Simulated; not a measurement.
# YRh3Si, LDA: a self-consistent calculation at fixed positions

Program: an electronic-structure code (development build), plane waves with its own PAW datasets. The cell is a known structure type with other elements put in, at an estimated volume. It was generated, and needn't be a real material.

## Input

Lengths are in Å, energies in eV and positions fractional. Keys for the starting density, mixing and convergence are left out.

```yaml
crystal:
  lattice:
    - [4.2698358, 0.0, 0.0]
    - [0.0, 4.2698358, 0.0]
    - [0.0, 0.0, 4.2698358]
  atoms:
    - { symbol: "Y", position: [0.0, 0.0, 0.0] }
    - { symbol: Rh, position: [0.0, 0.5, 0.5], spin: 1, spin_axis: [-0.33348, 0.50945, 0.79326] }
    - { symbol: Rh, position: [0.5, 0.0, 0.5], spin: 1, spin_axis: [-0.65685, -0.20901, -0.72447] }
    - { symbol: Rh, position: [0.5, 0.5, 0.0], spin: 1, spin_axis: [0.97902, 0.00964, 0.20354] }
    - { symbol: Si, position: [0.5, 0.5, 0.5] }
kpoints:
  mp_grid: { grid: [4, 4, 4], shift: [0.0, 0.0, 0.0] }
magnetization:
  noncollinear: true
  spin_orbit: false
scf:
  occupations: { method: fermi_dirac, width: 0.0477 }
hamiltonian:
  pseudopotentials: { kind: paw }
  xc: lda
basis:
  ecutwfc: 420
```

## Result

- Free energy: -23192.9930 eV per cell, -4638.5986 eV per atom (its zero depends on the PAW datasets)
- Energy extrapolated to zero smearing: -23192.9916 eV per cell
- Valence electrons: 66
- k-points at the start of the run: 27
- Spin: spinor wavefunctions, with every site's spin moment under 0.01 μB

Electrons near each atom are the smooth valence density's integral over a sphere (radii in Å: Y 1.40, Rh 1.40, Si 1.40). The spheres may overlap, only waves up to 11 Å⁻¹ are summed, and the values aren't ionic charges.

| Atom | Electrons |
|---|---|
| Y 1 | 8.92 |
| Rh 2 | 16.69 |
| Rh 3 | 16.69 |
| Rh 4 | 16.69 |
| Si 5 | 5.89 |

Long-wave Fourier components of the smooth valence density, as its integral over the cell times exp(-iG·r), in electrons:

| h k l | d, Å | Re | Im |
|---|---|---|---|
| 0 0 1 | 4.270 | -8.28 | 0.00 |
| 0 1 0 | 4.270 | -8.28 | 0.00 |
| 1 0 0 | 4.270 | -8.28 | 0.00 |
| 0 1 1 | 3.019 | -4.42 | 0.00 |
| 0 1 -1 | 3.019 | -4.42 | 0.00 |
| 1 0 1 | 3.019 | -4.42 | 0.00 |
| 1 0 -1 | 3.019 | -4.42 | 0.00 |
| 1 1 0 | 3.019 | -4.42 | 0.00 |
| 1 -1 0 | 3.019 | -4.42 | 0.00 |
| 1 1 1 | 2.465 | 29.9 | 0.00 |
| 1 1 -1 | 2.465 | 29.9 | 0.00 |
| 1 -1 1 | 2.465 | 29.9 | 0.00 |
| 1 -1 -1 | 2.465 | 29.9 | 0.00 |
| 0 0 2 | 2.135 | 25.4 | 0.00 |

This state isn't known to be the ground state.
